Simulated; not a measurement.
# Cs4S4Se, a composed functional: a self-consistent calculation at fixed positions

Program: an electronic-structure code (development build), plane waves with its own PAW datasets. The cell is a crystal's, with a point defect. It was generated, and needn't be a real material.

## Input

Lengths are in Å, energies in eV and positions fractional. Keys for the starting density, mixing and convergence are left out.

```yaml
crystal:
  lattice:
    - [-7.121407, -0.154741, 5.429679]
    - [3.393448, -4.697487, 2.633506]
    - [3.571303, 4.801418, 2.586818]
  atoms:
    - { symbol: Cs, position: [0.252247, 0.038708, 0.491916] }
    - { symbol: Cs, position: [0.730705, 0.525184, 0.965211] }
    - { symbol: Cs, position: [0.260113, 0.483985, 0.020343] }
    - { symbol: Cs, position: [0.762712, 0.937052, 0.513673] }
    - { symbol: S, position: [0.436625, 0.58553, 0.570076] }
    - { symbol: S, position: [0.939231, 0.059414, 0.071928] }
    - { symbol: S, position: [0.07845, 0.918358, 0.920204] }
    - { symbol: S, position: [0.578233, 0.435881, 0.430619] }
    - { symbol: Se, position: [0.003082, 0.458392, 0.526454] }
kpoints:
  mp_grid: { grid: [2, 3, 3], shift: [0.0, 0.0, 0.0] }
magnetization:
  spin_polarized: false
scf:
  occupations: { method: fermi_dirac }
  lower_state_search: "off"
hamiltonian:
  pseudopotentials: { kind: paw }
  xc:
    exchange: { pbe: { weight: 1.0, kappa: 0.758, mu: 0.1805 } }
    correlation: pbe
basis:
  ecutwfc: 420
```

## Result

- Free energy: -31558.9082 eV per cell, -3506.5454 eV per atom (its zero depends on the PAW datasets)
- Energy extrapolated to zero smearing: -31558.8232 eV per cell
- Valence electrons: 76
- k-points at the start of the run: 10
- Spin: not polarised

Electrons near each atom are the smooth valence density's integral over a sphere (radii in Å: Cs 1.40, S 1.32, Se 1.40). The spheres may overlap, only waves up to 11 Å⁻¹ are summed, and the values aren't ionic charges.

| Atom | Electrons |
|---|---|
| Cs 1 | 6.69 |
| Cs 2 | 6.69 |
| Cs 3 | 6.69 |
| Cs 4 | 6.70 |
| S 5 | 5.42 |
| S 6 | 5.37 |
| S 7 | 5.38 |
| S 8 | 5.41 |
| Se 9 | 14.73 |

Long-wave Fourier components of the smooth valence density, as its integral over the cell times exp(-iG·r), in electrons:

| h k l | d, Å | Re | Im |
|---|---|---|---|
| 1 0 0 | 8.613 | 14.6 | -0.45 |
| 0 0 1 | 6.327 | -15.0 | 3.52 |
| 0 1 0 | 6.234 | -14.8 | -1.19 |
| 1 0 -1 | 5.756 | -0.54 | -2.92 |
| 1 -1 0 | 5.556 | 5.31 | 2.97 |
| 0 1 -1 | 4.747 | 8.94 | 5.27 |
| 1 1 0 | 4.661 | 0.65 | -4.21 |
| 1 0 1 | 4.626 | 0.02 | 1.67 |
| 2 0 0 | 4.306 | 3.44 | -1.18 |
| 1 -1 -1 | 4.247 | 10.8 | -1.50 |
| 1 1 -1 | 4.211 | 13.1 | 6.15 |
| 0 1 1 | 4.187 | 3.30 | 0.64 |
| 1 -1 1 | 4.106 | 11.5 | -5.47 |
| 2 0 -1 | 4.005 | -13.0 | -2.50 |

This state isn't known to be the ground state.
